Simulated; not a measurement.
# Er2Se4Sb2, PBE: a self-consistent calculation at fixed positions

Program: an electronic-structure code (development build), plane waves with its own PAW datasets. The cell is a known structure type with other elements put in, then strained and with its atoms displaced. It was generated, and needn't be a real material.

## Input

Lengths are in Å, energies in eV and positions fractional. Keys for the starting density, mixing and convergence are left out.

```yaml
crystal:
  lattice:
    - [6.138171, -0.17947, -0.012721]
    - [-0.186876, 6.130098, -0.284702]
    - [-2.793437, -3.060581, 6.121701]
  atoms:
    - { symbol: Er, position: [0.346433, 0.575276, 0.687839] }
    - { symbol: Er, position: [0.591396, 0.362552, 0.21182] }
    - { symbol: Se, position: [0.30755, 0.114927, 0.711199] }
    - { symbol: Se, position: [0.663262, 0.880209, 0.262209] }
    - { symbol: Sb, position: [0.14051, 0.917104, 0.249321] }
    - { symbol: Sb, position: [0.902151, 0.120039, 0.733717] }
    - { symbol: Se, position: [0.142679, 0.334228, 0.261399] }
    - { symbol: Se, position: [0.867745, 0.693496, 0.716623] }
kpoints:
  mp_grid: { grid: [3, 4, 3], shift: [0.5, 0.0, 0.5] }
magnetization:
  spin_polarized: false
scf:
  occupations: { method: fermi_dirac }
  lower_state_search: "off"
hamiltonian:
  pseudopotentials: { kind: paw }
  xc: pbe
basis:
  ecutwfc: 420
```

## Result

- Free energy: -59023.8351 eV per cell, -7377.9794 eV per atom (its zero depends on the PAW datasets)
- Energy extrapolated to zero smearing: -59023.2600 eV per cell
- Valence electrons: 138
- k-points at the start of the run: 19
- Spin: not polarised

Electrons near each atom are the smooth valence density's integral over a sphere (radii in Å: Er 1.40, Se 1.40, Sb 1.40). The spheres may overlap, only waves up to 11 Å⁻¹ are summed, and the values aren't ionic charges.

| Atom | Electrons |
|---|---|
| Er 1 | 20.05 |
| Er 2 | 19.95 |
| Se 3 | 15.14 |
| Se 4 | 14.98 |
| Sb 5 | 13.01 |
| Sb 6 | 13.06 |
| Se 7 | 15.23 |
| Se 8 | 15.07 |

Long-wave Fourier components of the smooth valence density, as its integral over the cell times exp(-iG·r), in electrons:

| h k l | d, Å | Re | Im |
|---|---|---|---|
| 0 0 1 | 5.963 | -12.6 | -1.67 |
| 0 1 -1 | 5.581 | 14.5 | -3.01 |
| 1 0 0 | 5.507 | -2.58 | -9.41 |
| 1 0 -1 | 5.396 | -12.7 | -2.19 |
| 0 1 0 | 5.316 | -0.55 | -6.58 |
| 1 -1 0 | 4.460 | 27.1 | 1.10 |
| 1 1 -1 | 4.209 | 6.61 | -2.42 |
| 1 -1 1 | 3.683 | -8.85 | -4.83 |
| 1 1 -2 | 3.478 | -6.01 | 7.84 |
| 1 -1 -1 | 3.470 | 2.16 | -10.5 |
| 0 1 -2 | 3.429 | -2.55 | -4.95 |
| 1 1 0 | 3.401 | 3.26 | 7.59 |
| 1 0 1 | 3.374 | 8.95 | 15.8 |
| 1 0 -2 | 3.297 | 5.24 | -5.00 |

This state isn't known to be the ground state.
